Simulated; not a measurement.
# Zn12Cd4, r2SCAN: a self-consistent calculation at fixed positions

Program: an electronic-structure code (development build), plane waves with its own PAW datasets. The cell is a known structure type with other elements put in, at an estimated volume. It was generated, and needn't be a real material.

## Input

Lengths are in Å, energies in eV and positions fractional. Keys for the starting density, mixing and convergence are left out.

```yaml
crystal:
  lattice:
    - [6.552415, 0.0, 0.0]
    - [0.0, 4.301122, 0.0]
    - [0.0, 0.0, 9.838402]
  atoms:
    - { symbol: Zn, position: [0.216, 0.25, 0.042] }
    - { symbol: Zn, position: [0.284, 0.75, 0.542] }
    - { symbol: Zn, position: [0.716, 0.25, 0.458] }
    - { symbol: Zn, position: [0.784, 0.75, 0.958] }
    - { symbol: Zn, position: [0.961, 0.25, 0.853] }
    - { symbol: Zn, position: [0.539, 0.75, 0.353] }
    - { symbol: Zn, position: [0.461, 0.25, 0.647] }
    - { symbol: Zn, position: [0.039, 0.75, 0.147] }
    - { symbol: Cd, position: [0.279, 0.25, 0.336] }
    - { symbol: Cd, position: [0.221, 0.75, 0.836] }
    - { symbol: Cd, position: [0.779, 0.25, 0.164] }
    - { symbol: Cd, position: [0.721, 0.75, 0.664] }
    - { symbol: Zn, position: [0.535, 0.25, 0.897] }
    - { symbol: Zn, position: [0.965, 0.75, 0.397] }
    - { symbol: Zn, position: [0.035, 0.25, 0.603] }
    - { symbol: Zn, position: [0.465, 0.75, 0.103] }
kpoints:
  mp_grid: { grid: [3, 4, 2], shift: [0.5, 0.0, 0.5] }
magnetization:
  spin_polarized: false
scf:
  occupations: { method: fermi_dirac }
  lower_state_search: "off"
hamiltonian:
  pseudopotentials: { kind: paw }
  xc: r2scan
basis:
  ecutwfc: 500
```

## Result

- Free energy: -72978.6302 eV per cell, -4561.1644 eV per atom (its zero depends on the PAW datasets)
- Energy extrapolated to zero smearing: -72978.5639 eV per cell
- Valence electrons: 224
- k-points at the start of the run: 6
- Spin: not polarised

Electrons near each atom are the smooth valence density's integral over a sphere (radii in Å: Zn 1.40, Cd 1.40). The spheres may overlap, only waves up to 11 Å⁻¹ are summed, and the values aren't ionic charges.

| Atom | Electrons |
|---|---|
| Zn 1 | 11.37 |
| Zn 2 | 11.37 |
| Zn 3 | 11.37 |
| Zn 4 | 11.37 |
| Zn 5 | 11.37 |
| Zn 6 | 11.37 |
| Zn 7 | 11.37 |
| Zn 8 | 11.37 |
| Cd 9 | 18.69 |
| Cd 10 | 18.69 |
| Cd 11 | 18.69 |
| Cd 12 | 18.69 |
| Zn 13 | 11.24 |
| Zn 14 | 11.24 |
| Zn 15 | 11.24 |
| Zn 16 | 11.24 |

Long-wave Fourier components of the smooth valence density, as its integral over the cell times exp(-iG·r), in electrons:

| h k l | d, Å | Re | Im |
|---|---|---|---|
| 1 0 1 | 5.454 | 6.97 | 0.00 |
| 1 0 -1 | 5.454 | 6.97 | 0.00 |
| 0 0 2 | 4.919 | 3.68 | 0.00 |
| 0 1 1 | 3.941 | -9.81 | 0.00 |
| 0 1 -1 | 3.941 | 9.81 | 0.00 |
| 1 0 2 | 3.934 | 18.4 | 0.00 |
| 1 0 -2 | 3.934 | -18.4 | 0.00 |
| 1 1 1 | 3.377 | 6.86 | 0.00 |
| 1 1 -1 | 3.377 | 6.86 | 0.00 |
| 1 -1 1 | 3.377 | -6.86 | 0.00 |
| 1 -1 -1 | 3.377 | -6.86 | 0.00 |
| 2 0 0 | 3.276 | -22.1 | 0.00 |
| 2 0 1 | 3.108 | 9.10 | 0.00 |
| 2 0 -1 | 3.108 | -9.10 | 0.00 |

This state isn't known to be the ground state.
